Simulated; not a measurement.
# BiO2H2, a composed functional: a self-consistent calculation at fixed positions

Program: an electronic-structure code (development build), plane waves with its own PAW datasets. The system is an isolated atom, molecule or cluster in a periodic box.

## Input

Lengths are in Å, energies in eV and positions fractional. Keys for the starting density, mixing and convergence are left out.

```yaml
crystal:
  lattice:
    - [11.774637, 0.0, 0.0]
    - [0.0, 11.774637, 0.0]
    - [0.0, 0.0, 11.774637]
  atoms:
    - { symbol: Bi, position: [0.5, 0.5, 0.5] }
    - { symbol: O, position: [0.654360883, 0.5, 0.607084856] }
    - { symbol: H, position: [0.64037101, 0.5, 0.68833979] }
    - { symbol: O, position: [0.345639117, 0.5, 0.607084856] }
    - { symbol: H, position: [0.35962899, 0.5, 0.68833979] }
kpoints:
  mp_grid: { grid: [1, 1, 1], shift: [0.0, 0.0, 0.0] }
magnetization:
  spin_polarized: false
scf:
  occupations: { method: fermi_dirac, width: 0.0305 }
  lower_state_search: "off"
hamiltonian:
  pseudopotentials: { kind: paw }
  xc: { exchange: pbe, correlation: pbe }
total_charge: -1
basis:
  ecutwfc: 420
```

## Result

- Free energy: -13562.8912 eV per cell, -2712.5782 eV per atom (its zero depends on the PAW datasets)
- Energy extrapolated to zero smearing: -13562.8911 eV per cell
- Valence electrons: 30
- k-points at the start of the run: 1
- Spin: not polarised

Electrons near each atom are the smooth valence density's integral over a sphere (radii in Å: Bi 1.40, O 0.95, H 0.66). The spheres may overlap, only waves up to 11 Å⁻¹ are summed, and the values aren't ionic charges.

| Atom | Electrons |
|---|---|
| Bi 1 | 12.78 |
| O 2 | 5.76 |
| H 3 | 1.05 |
| O 4 | 5.76 |
| H 5 | 1.05 |

Long-wave Fourier components of the smooth valence density, as its integral over the cell times exp(-iG·r), in electrons:

| h k l | d, Å | Re | Im |
|---|---|---|---|
| 0 0 1 | 11.775 | -25.1 | 9.27 |
| 0 1 0 | 11.775 | -28.5 | 0.00 |
| 1 0 0 | 11.775 | -22.6 | 0.00 |
| 0 1 1 | 8.326 | 23.8 | -9.08 |
| 0 1 -1 | 8.326 | 23.8 | 9.08 |
| 1 0 1 | 8.326 | 19.6 | -5.09 |
| 1 0 -1 | 8.326 | 19.6 | 5.09 |
| 1 1 0 | 8.326 | 21.4 | 0.00 |
| 1 -1 0 | 8.326 | 21.4 | 0.00 |
| 1 1 1 | 6.798 | -18.6 | 5.01 |
| 1 1 -1 | 6.798 | -18.6 | -5.01 |
| 1 -1 1 | 6.798 | -18.6 | 5.01 |
| 1 -1 -1 | 6.798 | -18.6 | -5.01 |
| 0 0 2 | 5.887 | 14.1 | -12.5 |

This state isn't known to be the ground state.
